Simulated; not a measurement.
# DyN, a composed functional: a self-consistent calculation at fixed positions

Program: an electronic-structure code (development build), plane waves with its own PAW datasets. The cell matches entry 9008624 of the Crystallography Open Database, at 1.006 times its volume per atom.

## Input

Lengths are in Å, energies in eV and positions fractional. Keys for the starting density, mixing and convergence are left out.

```yaml
crystal:
  lattice:
    - [0.0, 2.457694, 2.457694]
    - [2.457694, 0.0, 2.457694]
    - [2.457694, 2.457694, 0.0]
  atoms:
    - { symbol: Dy, position: [0.0, 0.0, 0.0] }
    - { symbol: "N", position: [0.5, 0.5, 0.5] }
kpoints:
  mp_grid: { grid: [6, 6, 6], shift: [0.0, 0.0, 0.0] }
magnetization:
  spin_polarized: false
scf:
  occupations: { method: cold, width: 0.0547 }
hamiltonian:
  pseudopotentials: { kind: paw }
  xc: { exchange: r2scan, correlation: pbesol }
basis:
  ecutwfc: 500
```

## Result

- Free energy: -11014.2289 eV per cell, -5507.1144 eV per atom (its zero depends on the PAW datasets)
- Energy extrapolated to zero smearing: -11014.2257 eV per cell
- Valence electrons: 25
- k-points at the start of the run: 112 (the crystal's symmetry wasn't imposed)
- Spin: not polarised

Electrons near each atom are the smooth valence density's integral over a sphere (radii in Å: Dy 1.40, N 1.02). The spheres may overlap, only waves up to 11 Å⁻¹ are summed, and the values aren't ionic charges.

| Atom | Electrons |
|---|---|
| Dy 1 | 17.87 |
| N 2 | 4.86 |

Long-wave Fourier components of the smooth valence density, as its integral over the cell times exp(-iG·r), in electrons:

| h k l | d, Å | Re | Im |
|---|---|---|---|
| 0 0 1 | 2.838 | 8.69 | 0.00 |
| 0 1 0 | 2.838 | 8.69 | 0.00 |
| 1 0 0 | 2.838 | 8.69 | 0.00 |
| 1 1 1 | 2.838 | 8.71 | 0.00 |
| 0 1 1 | 2.458 | 13.6 | 0.00 |
| 1 0 1 | 2.458 | 13.6 | 0.00 |
| 1 1 0 | 2.458 | 13.6 | 0.00 |
| 0 1 -1 | 1.738 | 8.48 | 0.00 |
| 1 0 -1 | 1.738 | 8.48 | 0.00 |
| 1 1 2 | 1.738 | 8.49 | 0.00 |
| 1 2 1 | 1.738 | 8.49 | 0.00 |
| 1 -1 0 | 1.738 | 8.48 | 0.00 |
| 2 1 1 | 1.738 | 8.49 | 0.00 |
| 0 1 2 | 1.482 | 4.38 | 0.00 |

This state isn't known to be the ground state.
